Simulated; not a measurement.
# Rh3K, a composed functional: a self-consistent calculation at fixed positions

Program: an electronic-structure code (development build), plane waves with its own PAW datasets. The cell is a known structure type with other elements put in, at an estimated volume. It was generated, and needn't be a real material.

## Input

Lengths are in Å, energies in eV and positions fractional. Keys for the starting density, mixing and convergence are left out.

```yaml
crystal:
  lattice:
    - [4.345993, 0.0, 0.0]
    - [0.0, 4.345993, 0.0]
    - [0.0, 0.0, 4.345993]
  atoms:
    - { symbol: Rh, position: [0.0, 0.5, 0.5] }
    - { symbol: Rh, position: [0.5, 0.0, 0.5] }
    - { symbol: Rh, position: [0.5, 0.5, 0.0] }
    - { symbol: K, position: [0.0, 0.0, 0.0] }
kpoints:
  mp_grid: { grid: [4, 4, 4], shift: [0.0, 0.0, 0.0] }
magnetization:
  spin_polarized: false
scf:
  occupations: { method: fermi_dirac }
  lower_state_search: "off"
hamiltonian:
  pseudopotentials: { kind: paw }
  xc:
    exchange: { pbe: { weight: 1.0, kappa: 0.896, mu: 0.2589 } }
    correlation: pbe
basis:
  ecutwfc: 420
```

## Result

- Free energy: -20843.8942 eV per cell, -5210.9736 eV per atom (its zero depends on the PAW datasets)
- Energy extrapolated to zero smearing: -20843.7475 eV per cell
- Valence electrons: 60
- k-points at the start of the run: 10
- Spin: not polarised

Electrons near each atom are the smooth valence density's integral over a sphere (radii in Å: Rh 1.40, K 1.40). The spheres may overlap, only waves up to 11 Å⁻¹ are summed, and the values aren't ionic charges.

| Atom | Electrons |
|---|---|
| Rh 1 | 15.84 |
| Rh 2 | 15.84 |
| Rh 3 | 15.84 |
| K 4 | 8.08 |

Long-wave Fourier components of the smooth valence density, as its integral over the cell times exp(-iG·r), in electrons:

| h k l | d, Å | Re | Im |
|---|---|---|---|
| 0 0 1 | 4.346 | -6.86 | 0.00 |
| 0 1 0 | 4.346 | -6.86 | 0.00 |
| 1 0 0 | 4.346 | -6.86 | 0.00 |
| 0 1 1 | 3.073 | -5.72 | 0.00 |
| 0 1 -1 | 3.073 | -5.72 | 0.00 |
| 1 0 1 | 3.073 | -5.72 | 0.00 |
| 1 0 -1 | 3.073 | -5.72 | 0.00 |
| 1 1 0 | 3.073 | -5.72 | 0.00 |
| 1 -1 0 | 3.073 | -5.72 | 0.00 |
| 1 1 1 | 2.509 | 31.2 | 0.00 |
| 1 1 -1 | 2.509 | 31.2 | 0.00 |
| 1 -1 1 | 2.509 | 31.2 | 0.00 |
| 1 -1 -1 | 2.509 | 31.2 | 0.00 |
| 0 0 2 | 2.173 | 26.1 | 0.00 |

This state isn't known to be the ground state.
